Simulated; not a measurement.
# Ga4Ba, PBE: a self-consistent calculation at fixed positions

Program: an electronic-structure code (development build), plane waves with its own PAW datasets. The cell matches entry 2311014 of the Crystallography Open Database, at 0.976 times its volume per atom.

## Input

Lengths are in Å, energies in eV and positions fractional. Keys for the starting density, mixing and convergence are left out.

```yaml
crystal:
  lattice:
    - [0.0, 4.522435, 0.0]
    - [4.522435, 0.0, 0.0]
    - [2.261218, 2.261218, -5.360474]
  atoms:
    - { symbol: Ga, position: [0.75, 0.25, 0.5] }
    - { symbol: Ga, position: [0.25, 0.75, 0.5] }
    - { symbol: Ga, position: [0.377, 0.377, 0.246] }
    - { symbol: Ga, position: [0.623, 0.623, 0.754] }
    - { symbol: Ba, position: [0.0, 0.0, 0.0] }
kpoints:
  mp_grid: { grid: [4, 4, 4], shift: [0.0, 0.0, 0.5] }
magnetization:
  spin_polarized: false
scf:
  occupations: { method: fermi_dirac }
  lower_state_search: "off"
hamiltonian:
  pseudopotentials: { kind: paw }
  xc: pbe
basis:
  ecutwfc: 420
```

## Result

- Free energy: -21083.9306 eV per cell, -4216.7861 eV per atom (its zero depends on the PAW datasets)
- Energy extrapolated to zero smearing: -21083.9117 eV per cell
- Valence electrons: 62
- k-points at the start of the run: 11
- Spin: not polarised

Electrons near each atom are the smooth valence density's integral over a sphere (radii in Å: Ga 1.40, Ba 1.40). The spheres may overlap, only waves up to 11 Å⁻¹ are summed, and the values aren't ionic charges.

| Atom | Electrons |
|---|---|
| Ga 1 | 12.05 |
| Ga 2 | 12.05 |
| Ga 3 | 12.11 |
| Ga 4 | 12.11 |
| Ba 5 | 7.34 |

Long-wave Fourier components of the smooth valence density, as its integral over the cell times exp(-iG·r), in electrons:

| h k l | d, Å | Re | Im |
|---|---|---|---|
| 0 0 1 | 5.361 | -15.3 | 0.00 |
| 0 1 0 | 4.167 | -9.70 | 0.00 |
| 0 1 1 | 4.167 | -9.70 | 0.00 |
| 1 0 0 | 4.167 | -9.70 | 0.00 |
| 1 0 1 | 4.167 | -9.70 | 0.00 |
| 1 -1 0 | 3.198 | 3.72 | 0.00 |
| 1 1 1 | 3.198 | 3.72 | 0.00 |
| 0 1 2 | 2.804 | 14.9 | 0.00 |
| 0 1 -1 | 2.804 | 14.9 | 0.00 |
| 1 0 2 | 2.804 | 14.9 | 0.00 |
| 1 0 -1 | 2.804 | 14.9 | 0.00 |
| 1 1 0 | 2.746 | 20.5 | 0.00 |
| 1 -1 1 | 2.746 | 20.5 | 0.00 |
| 1 1 2 | 2.746 | 20.5 | 0.00 |

This state isn't known to be the ground state.
